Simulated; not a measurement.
# EuCoRh3, r2SCAN: a self-consistent calculation at fixed positions

Program: an electronic-structure code (development build), plane waves with its own PAW datasets. The cell is a known structure type with other elements put in, at an estimated volume. It was generated, and needn't be a real material.

## Input

Lengths are in Å, energies in eV and positions fractional. Keys for the starting density, mixing and convergence are left out.

```yaml
crystal:
  lattice:
    - [4.0865654, 0.0, 0.0]
    - [0.0, 4.0865654, 0.0]
    - [0.0, 0.0, 4.0865654]
  atoms:
    - { symbol: Eu, position: [0.0, 0.0, 0.0] }
    - { symbol: Co, position: [0.5, 0.5, 0.5] }
    - { symbol: Rh, position: [0.5, 0.5, 0.0] }
    - { symbol: Rh, position: [0.0, 0.5, 0.5] }
    - { symbol: Rh, position: [0.5, 0.0, 0.5] }
kpoints:
  mp_grid: { grid: [5, 5, 5], shift: [0.5, 0.5, 0.5] }
magnetization:
  spin_polarized: true
scf:
  occupations: { method: fermi_dirac }
hamiltonian:
  pseudopotentials: { kind: paw }
  xc: r2scan
basis:
  ecutwfc: 500
```

## Result

- Free energy: -33152.0663 eV per cell, -6630.4133 eV per atom (its zero depends on the PAW datasets)
- Energy extrapolated to zero smearing: -33151.9867 eV per cell
- Valence electrons: 85
- k-points at the start of the run: 10
- Spin: collinear
- Total spin moment of the cell: about -3.1 μB

Electrons near each atom are the smooth valence density's integral over a sphere (radii in Å: Eu 1.40, Co 1.39, Rh 1.40). The spheres may overlap, only waves up to 11 Å⁻¹ are summed, and the values aren't ionic charges. The spin moments are the program's own, from other spheres that don't overlap.

| Atom | Electrons | Spin moment, μB |
|---|---|---|
| Eu 1 | 15.09 | -6.49 |
| Co 2 | 20.16 | 1.78 |
| Rh 3 | 17.12 | 0.53 |
| Rh 4 | 17.12 | 0.53 |
| Rh 5 | 17.12 | 0.53 |

Long-wave Fourier components of the smooth valence density, as its integral over the cell times exp(-iG·r), in electrons:

| h k l | d, Å | Re | Im |
|---|---|---|---|
| 0 0 1 | 4.087 | -15.2 | 0.00 |
| 0 1 0 | 4.087 | -15.2 | 0.00 |
| 1 0 0 | 4.087 | -15.2 | 0.00 |
| 0 1 1 | 2.890 | 11.3 | 0.00 |
| 0 1 -1 | 2.890 | 11.3 | 0.00 |
| 1 0 1 | 2.890 | 11.3 | 0.00 |
| 1 0 -1 | 2.890 | 11.3 | 0.00 |
| 1 1 0 | 2.890 | 11.3 | 0.00 |
| 1 -1 0 | 2.890 | 11.3 | 0.00 |
| 1 1 1 | 2.359 | 21.9 | 0.00 |
| 1 1 -1 | 2.359 | 21.9 | 0.00 |
| 1 -1 1 | 2.359 | 21.9 | 0.00 |
| 1 -1 -1 | 2.359 | 21.9 | 0.00 |
| 0 0 2 | 2.043 | 36.5 | 0.00 |

This state isn't known to be the ground state.
